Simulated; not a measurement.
# P4K4Ir2, r2SCAN0: a self-consistent calculation at fixed positions

Program: an electronic-structure code (development build), plane waves with its own PAW datasets. The cell is a known structure type with other elements put in, then strained and with its atoms displaced. It was generated, and needn't be a real material.

## Input

Lengths are in Å, energies in eV and positions fractional. Keys for the starting density, mixing and convergence are left out.

```yaml
crystal:
  lattice:
    - [6.292708, -0.001533, 0.017251]
    - [3.148031, -6.875815, 0.004062]
    - [-0.016016, -0.003875, -5.799769]
  atoms:
    - { symbol: P, position: [0.285583, 0.766021, 0.758184] }
    - { symbol: P, position: [0.724405, 0.215838, 0.242478] }
    - { symbol: P, position: [0.056617, 0.218879, 0.260664] }
    - { symbol: P, position: [0.946745, 0.767795, 0.768024] }
    - { symbol: K, position: [0.407448, 0.164529, 0.756127] }
    - { symbol: K, position: [0.59569, 0.843805, 0.24068] }
    - { symbol: Ir, position: [0.988481, 0.013096, 0.989297] }
    - { symbol: Ir, position: [0.008744, 0.995858, 0.479865] }
    - { symbol: K, position: [0.703704, 0.581055, 0.742064] }
    - { symbol: K, position: [0.302713, 0.416261, 0.246784] }
kpoints:
  mp_grid: { grid: [2, 2, 2], shift: [0, 0, 0] }
magnetization:
  spin_polarized: false
scf:
  occupations: { method: fermi_dirac }
hamiltonian:
  pseudopotentials: { kind: paw }
  xc: r2scan0
basis:
  ecutwfc: 500
```

## Result

The hybrid ran on the mesh above. Its free energy and density were then corrected to a 3×3×3 mesh, by adding the change that an r2SCAN run showed between the two meshes.

- Free energy: -33094.7601 eV per cell, -3309.4760 eV per atom (its zero depends on the PAW datasets)
- Valence electrons: 90
- k-points at the start of the run: 8
- Spin: not polarised

Electrons near each atom are the smooth valence density's integral over a sphere (radii in Å: P 1.39, K 1.40, Ir 1.40). The spheres may overlap, only waves up to 11 Å⁻¹ are summed, and the values aren't ionic charges.

| Atom | Electrons |
|---|---|
| P 1 | 4.93 |
| P 2 | 5.23 |
| P 3 | 5.18 |
| P 4 | 4.92 |
| K 5 | 7.83 |
| K 6 | 7.84 |
| Ir 7 | 16.26 |
| Ir 8 | 16.21 |
| K 9 | 8.12 |
| K 10 | 8.09 |

Long-wave Fourier components of the smooth valence density, as its integral over the cell times exp(-iG·r), in electrons:

| h k l | d, Å | Re | Im |
|---|---|---|---|
| 0 1 0 | 6.875 | 28.1 | -1.04 |
| 0 0 1 | 5.800 | 1.15 | -0.89 |
| 1 1 0 | 5.723 | 18.6 | 0.08 |
| 1 0 0 | 5.721 | 18.4 | 0.45 |
| 0 1 1 | 4.436 | -7.29 | -2.72 |
| 0 1 -1 | 4.430 | 8.46 | 0.78 |
| 1 0 -1 | 4.084 | 1.17 | 2.19 |
| 1 1 -1 | 4.083 | -3.84 | 2.04 |
| 1 1 1 | 4.065 | 3.43 | 0.32 |
| 1 0 1 | 4.062 | -1.85 | 0.65 |
| 1 2 0 | 3.706 | 27.0 | -1.27 |
| 1 -1 0 | 3.704 | 29.7 | 1.01 |
| 0 2 0 | 3.438 | 14.4 | -1.82 |
| 2 1 0 | 3.146 | 36.7 | -1.05 |

This state isn't known to be the ground state.
